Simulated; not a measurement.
# ThAs, r2SCAN: a self-consistent calculation at fixed positions

Program: an electronic-structure code (development build), plane waves with its own PAW datasets. The cell is strained, with displaced atoms. It was generated, and needn't be a real material.

## Input

Lengths are in Å, energies in eV and positions fractional. Keys for the starting density, mixing and convergence are left out.

```yaml
crystal:
  lattice:
    - [0.023314, 3.085836, 3.116282]
    - [3.045141, 0.027215, 3.112381]
    - [2.997059, 3.033854, 0.075297]
  atoms:
    - { symbol: Th, position: [0.00703, 0.986752, 0.006906] }
    - { symbol: As, position: [0.499396, 0.502357, 0.506514] }
kpoints:
  mp_grid: { grid: [5, 5, 5], shift: [0.5, 0.5, 0.0] }
magnetization:
  spin_polarized: false
scf:
  occupations: { method: gaussian, width: 0.0436 }
  lower_state_search: "off"
hamiltonian:
  pseudopotentials: { kind: paw }
  xc: r2scan
basis:
  ecutwfc: 500
```

## Result

- Free energy: -18112.2683 eV per cell, -9056.1341 eV per atom (its zero depends on the PAW datasets)
- Energy extrapolated to zero smearing: -18112.2675 eV per cell
- Valence electrons: 27
- k-points at the start of the run: 63
- Spin: not polarised

Electrons near each atom are the smooth valence density's integral over a sphere (radii in Å: Th 1.40, As 1.40). The spheres may overlap, only waves up to 11 Å⁻¹ are summed, and the values aren't ionic charges.

| Atom | Electrons |
|---|---|
| Th 1 | 8.46 |
| As 2 | 14.32 |

Long-wave Fourier components of the smooth valence density, as its integral over the cell times exp(-iG·r), in electrons:

| h k l | d, Å | Re | Im |
|---|---|---|---|
| 1 1 1 | 3.562 | -6.14 | 0.57 |
| 1 0 0 | 3.526 | -6.17 | -0.27 |
| 0 1 0 | 3.521 | -6.18 | 0.59 |
| 0 0 1 | 3.447 | -6.19 | 0.24 |
| 1 1 0 | 3.075 | 14.3 | 0.04 |
| 1 0 1 | 3.045 | 14.1 | -0.72 |
| 0 1 1 | 3.009 | 13.9 | -0.41 |
| 2 1 1 | 2.193 | 9.38 | -0.45 |
| 1 2 1 | 2.176 | 9.25 | -0.40 |
| 1 -1 0 | 2.150 | 9.10 | -0.04 |
| 0 1 -1 | 2.136 | 9.02 | 0.38 |
| 1 1 2 | 2.131 | 8.97 | -0.77 |
| 1 0 -1 | 2.126 | 8.95 | 0.34 |
| 2 2 1 | 1.873 | -5.83 | 0.44 |

This state isn't known to be the ground state.
